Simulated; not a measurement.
# MgI2Sn2Se4, a composed functional: a self-consistent calculation at fixed positions

Program: an electronic-structure code (development build), plane waves with its own PAW datasets. The cell is a stack of two films. It was generated, and needn't be a real material.

## Input

Lengths are in Å, energies in eV and positions fractional. Keys for the starting density, mixing and convergence are left out.

```yaml
crystal:
  lattice:
    - [4.005074, 0.059353, 0.002095]
    - [-0.09685, -6.297002, -0.121355]
    - [0.005646, 0.200367, 10.654775]
  atoms:
    - { symbol: Mg, position: [0.992702, 0.828815, 0.302011] }
    - { symbol: I, position: [0.426961, 0.612849, 0.201957] }
    - { symbol: I, position: [0.934545, 0.043248, 0.07452] }
    - { symbol: Sn, position: [0.617585, 0.392231, 0.462256] }
    - { symbol: Sn, position: [0.222228, 0.445423, 0.737056] }
    - { symbol: Se, position: [0.661816, 0.627334, 0.637026] }
    - { symbol: Se, position: [0.162972, 0.570736, 0.915567] }
    - { symbol: Se, position: [0.122502, 0.190578, 0.545532] }
    - { symbol: Se, position: [0.627501, 0.140735, 0.817445] }
kpoints:
  mp_grid: { grid: [5, 3, 2], shift: [0.0, 0.0, 0.0] }
magnetization:
  spin_polarized: false
scf:
  occupations: { method: fermi_dirac }
  lower_state_search: "off"
hamiltonian:
  pseudopotentials: { kind: paw }
  xc:
    exchange: { pbe: { weight: 1.0, kappa: 0.505, mu: 0.1301 } }
    correlation: pbe
basis:
  ecutwfc: 420
```

## Result

- Free energy: -50317.2274 eV per cell, -5590.8030 eV per atom (its zero depends on the PAW datasets)
- Energy extrapolated to zero smearing: -50317.1146 eV per cell
- Valence electrons: 136
- k-points at the start of the run: 16
- Spin: not polarised

Electrons near each atom are the smooth valence density's integral over a sphere (radii in Å: Mg 1.40, I 1.40, Sn 1.40, Se 1.40). The spheres may overlap, only waves up to 11 Å⁻¹ are summed, and the values aren't ionic charges.

| Atom | Electrons |
|---|---|
| Mg 1 | 8.95 |
| I 2 | 15.14 |
| I 3 | 15.03 |
| Sn 4 | 12.48 |
| Sn 5 | 12.92 |
| Se 6 | 15.32 |
| Se 7 | 15.34 |
| Se 8 | 15.10 |
| Se 9 | 14.73 |

Long-wave Fourier components of the smooth valence density, as its integral over the cell times exp(-iG·r), in electrons:

| h k l | d, Å | Re | Im |
|---|---|---|---|
| 0 0 1 | 10.649 | -2.75 | 16.3 |
| 0 1 0 | 6.292 | -22.0 | -6.22 |
| 0 1 -1 | 5.509 | -7.68 | 23.7 |
| 0 1 1 | 5.329 | 30.5 | -1.69 |
| 0 0 2 | 5.324 | -3.99 | -9.56 |
| 0 1 -2 | 4.143 | 3.34 | -16.6 |
| 1 0 0 | 4.004 | 2.57 | -3.00 |
| 0 1 2 | 3.990 | 13.6 | -20.6 |
| 1 0 1 | 3.748 | 8.80 | -12.7 |
| 1 0 -1 | 3.747 | 8.60 | -1.34 |
| 0 0 3 | 3.550 | -15.1 | 9.13 |
| 1 -1 0 | 3.425 | 20.4 | 18.7 |
| 1 1 0 | 3.333 | 22.0 | 13.4 |
| 1 -1 1 | 3.280 | -29.8 | 6.68 |

This state isn't known to be the ground state.
